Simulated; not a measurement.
# Ru2Te4, PBE: a self-consistent calculation at fixed positions

Program: an electronic-structure code (development build), plane waves with its own PAW datasets. The cell is strained, with displaced atoms. It was generated, and needn't be a real material.

## Input

Lengths are in Å, energies in eV and positions fractional. Keys for the starting density, mixing and convergence are left out.

```yaml
crystal:
  lattice:
    - [5.213214, -0.095448, 0.02794]
    - [-0.115521, 6.636244, 0.073078]
    - [0.021183, 0.045778, 4.137139]
  atoms:
    - { symbol: Ru, position: [0.995015, 0.00644, 0.011116] }
    - { symbol: Ru, position: [0.498817, 0.50953, 0.489746] }
    - { symbol: Te, position: [0.22333, 0.368145, 0.003639] }
    - { symbol: Te, position: [0.766757, 0.627005, 0.993217] }
    - { symbol: Te, position: [0.721125, 0.132285, 0.502085] }
    - { symbol: Te, position: [0.284168, 0.858851, 0.506922] }
kpoints:
  mp_grid: { grid: [4, 3, 4], shift: [0.5, 0.5, 0.5] }
magnetization:
  spin_polarized: false
scf:
  occupations: { method: gaussian, width: 0.0211 }
  lower_state_search: "off"
hamiltonian:
  pseudopotentials: { kind: paw }
  xc: pbe
basis:
  ecutwfc: 420
```

## Result

- Free energy: -39678.7622 eV per cell, -6613.1270 eV per atom (its zero depends on the PAW datasets)
- Energy extrapolated to zero smearing: -39678.7622 eV per cell
- Valence electrons: 96
- k-points at the start of the run: 24
- Spin: not polarised

Electrons near each atom are the smooth valence density's integral over a sphere (radii in Å: Ru 1.40, Te 1.40). The spheres may overlap, only waves up to 11 Å⁻¹ are summed, and the values aren't ionic charges.

| Atom | Electrons |
|---|---|
| Ru 1 | 15.17 |
| Ru 2 | 15.31 |
| Te 3 | 14.16 |
| Te 4 | 14.18 |
| Te 5 | 14.13 |
| Te 6 | 14.14 |

Long-wave Fourier components of the smooth valence density, as its integral over the cell times exp(-iG·r), in electrons:

| h k l | d, Å | Re | Im |
|---|---|---|---|
| 0 1 0 | 6.632 | -0.94 | 0.50 |
| 1 0 0 | 5.210 | -1.58 | 0.52 |
| 1 -1 0 | 4.170 | 18.6 | 2.86 |
| 0 0 1 | 4.136 | 0.00 | -0.76 |
| 1 1 0 | 4.028 | 19.3 | -1.46 |
| 0 1 1 | 3.545 | -7.14 | -1.55 |
| 0 1 -1 | 3.475 | -5.59 | -1.87 |
| 0 2 0 | 3.316 | 16.9 | -2.35 |
| 1 0 1 | 3.257 | 27.1 | 0.25 |
| 1 0 -1 | 3.222 | 27.5 | 0.57 |
| 1 -1 -1 | 2.945 | 26.7 | 1.14 |
| 1 -1 1 | 2.929 | 27.9 | -2.09 |
| 1 1 1 | 2.918 | -25.4 | -1.49 |
| 1 1 -1 | 2.854 | -26.0 | 0.67 |

This state isn't known to be the ground state.
